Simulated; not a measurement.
# Er8, a composed functional: a self-consistent calculation at fixed positions

Program: an electronic-structure code (development build), plane waves with its own PAW datasets. The cell is disordered. It was generated, and needn't be a real material.

## Input

Lengths are in Å, energies in eV and positions fractional. Keys for the starting density, mixing and convergence are left out.

```yaml
crystal:
  lattice:
    - [5.876698, -0.285466, 0.611296]
    - [0.065597, 6.463125, -0.861261]
    - [1.099736, -0.16121, 7.310182]
  atoms:
    - { symbol: Er, position: [0.109735, 0.098941, 0.031187] }
    - { symbol: Er, position: [0.670381, 0.117439, 0.857431] }
    - { symbol: Er, position: [0.819189, 0.36315, 0.412422] }
    - { symbol: Er, position: [0.401423, 0.040025, 0.317159] }
    - { symbol: Er, position: [0.04803, 0.749171, 0.699067] }
    - { symbol: Er, position: [0.313015, 0.353519, 0.699919] }
    - { symbol: Er, position: [0.584118, 0.60058, 0.058175] }
    - { symbol: Er, position: [0.859611, 0.848566, 0.363226] }
kpoints:
  mp_grid: { grid: [3, 3, 3], shift: [0.0, 0.5, 0.0] }
magnetization:
  spin_polarized: false
scf:
  occupations: { method: fermi_dirac }
  lower_state_search: standard
hamiltonian:
  pseudopotentials: { kind: paw }
  xc: { exchange: r2scan, correlation: pbe }
basis:
  ecutwfc: 500
```

## Result

- Free energy: -96751.4210 eV per cell, -12093.9276 eV per atom (its zero depends on the PAW datasets)
- Energy extrapolated to zero smearing: -96749.9729 eV per cell
- Valence electrons: 176
- k-points at the start of the run: 14
- Spin: not polarised

Electrons near each atom are the smooth valence density's integral over a sphere (radii in Å: Er 1.40). The spheres may overlap, only waves up to 11 Å⁻¹ are summed, and the values aren't ionic charges.

| Atom | Electrons |
|---|---|
| Er 1 | 20.10 |
| Er 2 | 19.99 |
| Er 3 | 19.98 |
| Er 4 | 20.04 |
| Er 5 | 20.00 |
| Er 6 | 20.02 |
| Er 7 | 19.88 |
| Er 8 | 20.06 |

Long-wave Fourier components of the smooth valence density, as its integral over the cell times exp(-iG·r), in electrons:

| h k l | d, Å | Re | Im |
|---|---|---|---|
| 0 0 1 | 7.085 | 0.03 | -1.29 |
| 0 1 0 | 6.446 | 20.4 | -12.9 |
| 1 0 0 | 5.725 | 4.59 | 12.0 |
| 0 1 -1 | 5.147 | 0.94 | 10.5 |
| 1 0 1 | 5.111 | 1.67 | 1.81 |
| 0 1 1 | 4.462 | 15.9 | -20.3 |
| 1 -1 0 | 4.311 | 19.3 | -25.2 |
| 1 -1 1 | 4.251 | 18.9 | 12.6 |
| 1 1 0 | 4.250 | -1.64 | 10.5 |
| 1 0 -1 | 3.998 | -34.2 | -10.6 |
| 1 1 1 | 3.797 | -33.6 | -14.0 |
| 0 0 2 | 3.542 | -8.25 | 21.7 |
| 1 1 -1 | 3.510 | 64.9 | -33.1 |
| 1 0 2 | 3.412 | -35.2 | 17.6 |

This state isn't known to be the ground state.
